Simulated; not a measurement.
# Sc2Au2, r2SCAN: a self-consistent calculation at fixed positions

Program: an electronic-structure code (development build), plane waves with its own PAW datasets. The cell is strained, with displaced atoms. It was generated, and needn't be a real material.

## Input

Lengths are in Å, energies in eV and positions fractional. Keys for the starting density, mixing and convergence are left out.

```yaml
crystal:
  lattice:
    - [3.480437, -0.064732, -3.421859]
    - [-0.056099, 3.355098, 0.008633]
    - [3.483828, -0.047466, 3.425251]
  atoms:
    - { symbol: Sc, position: [0.002276, 0.491714, 0.500394] }
    - { symbol: Sc, position: [0.507991, 0.486626, 0.995243] }
    - { symbol: Au, position: [0.006836, 0.982488, 0.012795] }
    - { symbol: Au, position: [0.498912, 0.991464, 0.505884] }
kpoints:
  mp_grid: { grid: [4, 5, 4], shift: [0.5, 0.5, 0.5] }
magnetization:
  spin_polarized: false
scf:
  occupations: { method: fermi_dirac, width: 0.0272 }
  lower_state_search: "off"
hamiltonian:
  pseudopotentials: { kind: paw }
  xc: r2scan
basis:
  ecutwfc: 500
```

## Result

- Free energy: -30611.5899 eV per cell, -7652.8975 eV per atom (its zero depends on the PAW datasets)
- Energy extrapolated to zero smearing: -30611.5849 eV per cell
- Valence electrons: 60
- k-points at the start of the run: 40
- Spin: not polarised

Electrons near each atom are the smooth valence density's integral over a sphere (radii in Å: Sc 1.40, Au 1.40). The spheres may overlap, only waves up to 11 Å⁻¹ are summed, and the values aren't ionic charges.

| Atom | Electrons |
|---|---|
| Sc 1 | 9.40 |
| Sc 2 | 9.40 |
| Au 3 | 17.94 |
| Au 4 | 17.94 |

Long-wave Fourier components of the smooth valence density, as its integral over the cell times exp(-iG·r), in electrons:

| h k l | d, Å | Re | Im |
|---|---|---|---|
| 0 0 1 | 4.884 | -0.04 | -0.40 |
| 1 0 0 | 4.879 | 0.00 | -0.47 |
| 1 0 1 | 3.481 | 12.3 | -1.78 |
| 1 0 -1 | 3.424 | 12.3 | 1.72 |
| 0 1 0 | 3.354 | 12.0 | 1.18 |
| 1 -1 0 | 2.799 | -0.16 | -1.56 |
| 0 1 -1 | 2.790 | -0.15 | 1.08 |
| 0 1 1 | 2.740 | 0.03 | -0.22 |
| 1 1 0 | 2.730 | 0.00 | 0.06 |
| 1 -1 1 | 2.456 | 28.9 | -3.88 |
| 0 0 2 | 2.442 | 28.9 | -1.92 |
| 2 0 0 | 2.439 | 28.9 | -1.33 |
| 1 -1 -1 | 2.402 | 28.4 | -1.90 |
| 1 1 -1 | 2.390 | 28.1 | 2.46 |

This state isn't known to be the ground state.
